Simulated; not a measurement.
# Fe2O2Br2, ωPBEh: a self-consistent calculation at fixed positions

Program: an electronic-structure code (development build), plane waves with its own PAW datasets. The cell is a known structure type with other elements put in, then strained and with its atoms displaced. It was generated, and needn't be a real material.

## Input

Lengths are in Å, energies in eV and positions fractional. Keys for the starting density, mixing and convergence are left out.

```yaml
crystal:
  lattice:
    - [3.888869, -0.003715, -0.001572]
    - [-0.003269, 3.427459, -0.012175]
    - [-0.003206, -0.028223, 7.899957]
  atoms:
    - { symbol: Fe, position: [0.000294, 0.486327, 0.091166], spin: 4.0 }
    - { symbol: Fe, position: [0.485772, 0.026023, 0.906268], spin: 4.0 }
    - { symbol: O, position: [0.9957, 0.994603, 0.913663] }
    - { symbol: O, position: [0.494795, 0.483114, 0.079701] }
    - { symbol: Br, position: [0.011766, 0.997165, 0.310627] }
    - { symbol: Br, position: [0.486346, 0.512549, 0.710018] }
kpoints:
  mp_grid: { grid: [5, 5, 3], shift: [0, 0, 0] }
magnetization:
  spin_polarized: true
scf:
  occupations: { method: fermi_dirac, width: 0.0571 }
hamiltonian:
  pseudopotentials: { kind: paw }
  xc: wpbeh
basis:
  ecutwfc: 420
```

## Result

- Free energy: -15664.6170 eV per cell, -2610.7695 eV per atom (its zero depends on the PAW datasets)
- Energy extrapolated to zero smearing: -15664.6170 eV per cell
- Valence electrons: 58
- k-points at the start of the run: 38
- Spin: collinear
- Total spin moment of the cell: about 10.0 μB

Electrons near each atom are the smooth valence density's integral over a sphere (radii in Å: Fe 1.40, O 0.95, Br 1.40). The spheres may overlap, only waves up to 11 Å⁻¹ are summed, and the values aren't ionic charges. The spin moments are the program's own, from other spheres that don't overlap.

| Atom | Electrons | Spin moment, μB |
|---|---|---|
| Fe 1 | 15.57 | 3.86 |
| Fe 2 | 15.83 | 3.82 |
| O 3 | 5.74 | 0.44 |
| O 4 | 5.75 | 0.43 |
| Br 5 | 6.18 | 0.23 |
| Br 6 | 6.30 | 0.21 |

Long-wave Fourier components of the smooth valence density, as its integral over the cell times exp(-iG·r), in electrons:

| h k l | d, Å | Re | Im |
|---|---|---|---|
| 0 0 1 | 7.900 | 31.1 | 0.65 |
| 0 0 2 | 3.950 | 8.34 | 1.29 |
| 1 0 0 | 3.889 | 0.03 | -1.83 |
| 1 0 -1 | 3.490 | -0.90 | 14.3 |
| 1 0 1 | 3.488 | 0.09 | -15.9 |
| 0 1 0 | 3.427 | -0.08 | -2.99 |
| 0 1 -1 | 3.152 | -0.65 | -13.8 |
| 0 1 1 | 3.136 | -0.64 | 8.34 |
| 1 0 -2 | 2.772 | -0.28 | 9.41 |
| 1 0 2 | 2.770 | 1.06 | -9.57 |
| 0 0 3 | 2.633 | -0.18 | -0.73 |
| 0 1 -2 | 2.598 | -0.61 | -29.4 |
| 0 1 2 | 2.580 | 0.00 | 26.5 |
| 1 -1 0 | 2.574 | -7.85 | -1.84 |

This state isn't known to be the ground state. A hybrid can settle in a wrong state on a partly filled d or f shell, so these values are doubtful.
